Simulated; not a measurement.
# Ba2Au4S4, PBE: a self-consistent calculation at fixed positions

Program: an electronic-structure code (development build), plane waves with its own PAW datasets. The cell matches entry 4345844 of the Crystallography Open Database, at 1.004 times its volume per atom.

## Input

Lengths are in Å, energies in eV and positions fractional. Keys for the starting density, mixing and convergence are left out.

```yaml
crystal:
  lattice:
    - [0.0, 6.398726, 0.0]
    - [6.398726, 0.0, 0.0]
    - [3.199363, 3.199363, -6.402611]
  atoms:
    - { symbol: Ba, position: [0.375, 0.625, 0.75] }
    - { symbol: Ba, position: [0.625, 0.375, 0.25] }
    - { symbol: Au, position: [0.0, 0.5, 0.5] }
    - { symbol: Au, position: [0.5, 0.0, 0.0] }
    - { symbol: Au, position: [0.0, 0.0, 0.5] }
    - { symbol: Au, position: [0.0, 0.0, 0.0] }
    - { symbol: S, position: [0.1303, 0.3803, 0.2394] }
    - { symbol: S, position: [0.3803, 0.1303, 0.7394] }
    - { symbol: S, position: [0.8697, 0.6197, 0.7606] }
    - { symbol: S, position: [0.6197, 0.8697, 0.2606] }
kpoints:
  mp_grid: { grid: [3, 3, 3], shift: [0.0, 0.0, 0.0] }
magnetization:
  spin_polarized: false
scf:
  occupations: { method: fermi_dirac }
  lower_state_search: "off"
hamiltonian:
  pseudopotentials: { kind: paw }
  xc: pbe
basis:
  ecutwfc: 420
```

## Result

- Free energy: -68114.2181 eV per cell, -6811.4218 eV per atom (its zero depends on the PAW datasets)
- Energy extrapolated to zero smearing: -68114.2181 eV per cell
- Valence electrons: 120
- k-points at the start of the run: 6
- Spin: not polarised

Electrons near each atom are the smooth valence density's integral over a sphere (radii in Å: Ba 1.40, Au 1.40, S 1.32). The spheres may overlap, only waves up to 11 Å⁻¹ are summed, and the values aren't ionic charges.

| Atom | Electrons |
|---|---|
| Ba 1 | 7.35 |
| Ba 2 | 7.35 |
| Au 3 | 17.93 |
| Au 4 | 17.93 |
| Au 5 | 17.93 |
| Au 6 | 17.93 |
| S 7 | 5.52 |
| S 8 | 5.52 |
| S 9 | 5.52 |
| S 10 | 5.52 |

Long-wave Fourier components of the smooth valence density, as its integral over the cell times exp(-iG·r), in electrons:

| h k l | d, Å | Re | Im |
|---|---|---|---|
| 0 1 0 | 5.724 | 22.6 | 0.00 |
| 0 1 1 | 5.724 | 22.6 | 0.00 |
| 1 0 0 | 5.724 | 22.6 | 0.00 |
| 1 0 1 | 5.724 | -22.6 | 0.00 |
| 1 1 0 | 3.695 | -4.55 | 0.00 |
| 1 1 2 | 3.695 | 4.55 | 0.00 |
| 1 -1 1 | 3.695 | 4.55 | 0.00 |
| 1 -1 -1 | 3.695 | -4.55 | 0.00 |
| 0 1 2 | 3.551 | 31.8 | 0.00 |
| 0 1 -1 | 3.551 | 31.8 | 0.00 |
| 1 0 2 | 3.551 | 31.8 | 0.00 |
| 1 0 -1 | 3.551 | -31.8 | 0.00 |
| 0 0 2 | 3.201 | 30.0 | 0.00 |
| 0 2 1 | 3.199 | 19.2 | 0.00 |

This state isn't known to be the ground state.
